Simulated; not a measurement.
# Pr2Ni2Tl3, PBE: a self-consistent calculation at fixed positions

Program: an electronic-structure code (development build), plane waves with its own PAW datasets. The cell is a known structure type with other elements put in, then strained and with its atoms displaced. It was generated, and needn't be a real material.

## Input

Lengths are in Å, energies in eV and positions fractional. Keys for the starting density, mixing and convergence are left out.

```yaml
crystal:
  lattice:
    - [4.420364, -0.13765, -0.043198]
    - [2.57695, -11.928966, -0.058892]
    - [0.039718, -0.012869, -4.074364]
  atoms:
    - { symbol: Pr, position: [0.226739, 0.655336, 0.044228] }
    - { symbol: Pr, position: [0.849736, 0.375373, 0.018798] }
    - { symbol: Ni, position: [0.281266, 0.428414, 0.439814] }
    - { symbol: Ni, position: [0.71887, 0.571203, 0.503826] }
    - { symbol: Tl, position: [0.444742, 0.157924, 0.478114] }
    - { symbol: Tl, position: [0.535463, 0.863441, 0.543949] }
    - { symbol: Tl, position: [0.024356, 0.018941, 0.992102] }
kpoints:
  mp_grid: { grid: [4, 2, 5], shift: [0.0, 0.5, 0.0] }
magnetization:
  spin_polarized: false
scf:
  occupations: { method: fermi_dirac }
  lower_state_search: "off"
hamiltonian:
  pseudopotentials: { kind: paw }
  xc: pbe
basis:
  ecutwfc: 420
```

## Result

- Free energy: -59880.1371 eV per cell, -8554.3053 eV per atom (its zero depends on the PAW datasets)
- Energy extrapolated to zero smearing: -59879.6016 eV per cell
- Valence electrons: 101
- k-points at the start of the run: 20
- Spin: not polarised

Electrons near each atom are the smooth valence density's integral over a sphere (radii in Å: Pr 1.40, Ni 1.38, Tl 1.40). The spheres may overlap, only waves up to 11 Å⁻¹ are summed, and the values aren't ionic charges.

| Atom | Electrons |
|---|---|
| Pr 1 | 10.33 |
| Pr 2 | 10.36 |
| Ni 3 | 17.34 |
| Ni 4 | 17.34 |
| Tl 5 | 11.20 |
| Tl 6 | 11.20 |
| Tl 7 | 11.20 |

Long-wave Fourier components of the smooth valence density, as its integral over the cell times exp(-iG·r), in electrons:

| h k l | d, Å | Re | Im |
|---|---|---|---|
| 0 1 0 | 11.843 | -20.1 | -1.02 |
| 0 2 0 | 5.921 | 21.8 | -0.98 |
| 1 1 0 | 4.388 | -6.44 | -5.09 |
| 1 0 0 | 4.291 | -8.76 | -3.98 |
| 0 0 1 | 4.074 | -22.9 | -6.79 |
| 1 2 0 | 3.958 | 14.1 | 3.04 |
| 0 3 0 | 3.948 | -1.84 | -3.62 |
| 0 1 1 | 3.859 | 11.1 | 7.98 |
| 0 1 -1 | 3.846 | 19.6 | -7.71 |
| 1 -1 0 | 3.755 | 6.84 | 0.94 |
| 0 2 1 | 3.365 | -7.18 | -2.75 |
| 0 2 -1 | 3.348 | -8.38 | 1.21 |
| 1 3 0 | 3.334 | 1.32 | -10.6 |
| 1 -2 0 | 3.134 | 0.07 | 1.66 |

This state isn't known to be the ground state.
